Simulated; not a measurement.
# Cu2Zr2Si2, r2SCAN: a self-consistent calculation at fixed positions

Program: an electronic-structure code (development build), plane waves with its own PAW datasets. The cell is a known structure type with other elements put in, at an estimated volume. It was generated, and needn't be a real material.

## Input

Lengths are in Å, energies in eV and positions fractional. Keys for the starting density, mixing and convergence are left out.

```yaml
crystal:
  lattice:
    - [3.873389, 0.0, 0.0]
    - [-1.936695, 3.354456, 0.0]
    - [0.0, 0.0, 6.956596]
  atoms:
    - { symbol: Cu, position: [0.3333, 0.6667, 0.25] }
    - { symbol: Cu, position: [0.6666, 0.3333, 0.75] }
    - { symbol: Zr, position: [0.0, 0.0, 0.0] }
    - { symbol: Zr, position: [0.0, 0.0, 0.5] }
    - { symbol: Si, position: [0.3333, 0.6667, 0.75] }
    - { symbol: Si, position: [0.6666, 0.3333, 0.25] }
kpoints:
  mp_grid: { grid: [5, 5, 3], shift: [0.0, 0.0, 0.5] }
magnetization:
  spin_polarized: false
scf:
  occupations: { method: fermi_dirac }
  lower_state_search: "off"
hamiltonian:
  pseudopotentials: { kind: paw }
  xc: r2scan
basis:
  ecutwfc: 500
```

## Result

- Free energy: -22934.6794 eV per cell, -3822.4466 eV per atom (its zero depends on the PAW datasets)
- Energy extrapolated to zero smearing: -22934.6357 eV per cell
- Valence electrons: 70
- k-points at the start of the run: 18
- Spin: not polarised

Electrons near each atom are the smooth valence density's integral over a sphere (radii in Å: Cu 1.40, Zr 1.40, Si 1.40). The spheres may overlap, only waves up to 11 Å⁻¹ are summed, and the values aren't ionic charges.

| Atom | Electrons |
|---|---|
| Cu 1 | 19.26 |
| Cu 2 | 19.26 |
| Zr 3 | 10.02 |
| Zr 4 | 10.02 |
| Si 5 | 3.88 |
| Si 6 | 3.88 |

Long-wave Fourier components of the smooth valence density, as the integral over the cell of the density times exp(-iG·r), in electrons:

| h k l | d, Å | Re | Im |
|---|---|---|---|
| 0 0 2 | 3.478 | -20.3 | 0.00 |
| 0 1 0 | 3.354 | -3.46 | 0.00 |
| 1 -1 0 | 3.354 | -3.47 | -0.01 |
| 1 0 0 | 3.354 | -3.47 | -0.01 |
| 0 1 1 | 3.022 | 23.4 | 0.00 |
| 0 1 -1 | 3.022 | -23.4 | 0.00 |
| 1 -1 1 | 3.022 | 23.4 | 0.01 |
| 1 -1 -1 | 3.022 | -23.4 | -0.01 |
| 1 0 1 | 3.022 | -23.4 | -0.01 |
| 1 0 -1 | 3.022 | 23.4 | 0.01 |
| 0 1 2 | 2.415 | 22.1 | 0.00 |
| 0 1 -2 | 2.415 | 22.1 | 0.00 |
| 1 -1 2 | 2.415 | 22.1 | 0.00 |
| 1 -1 -2 | 2.415 | 22.1 | 0.00 |

This state isn't known to be the ground state.
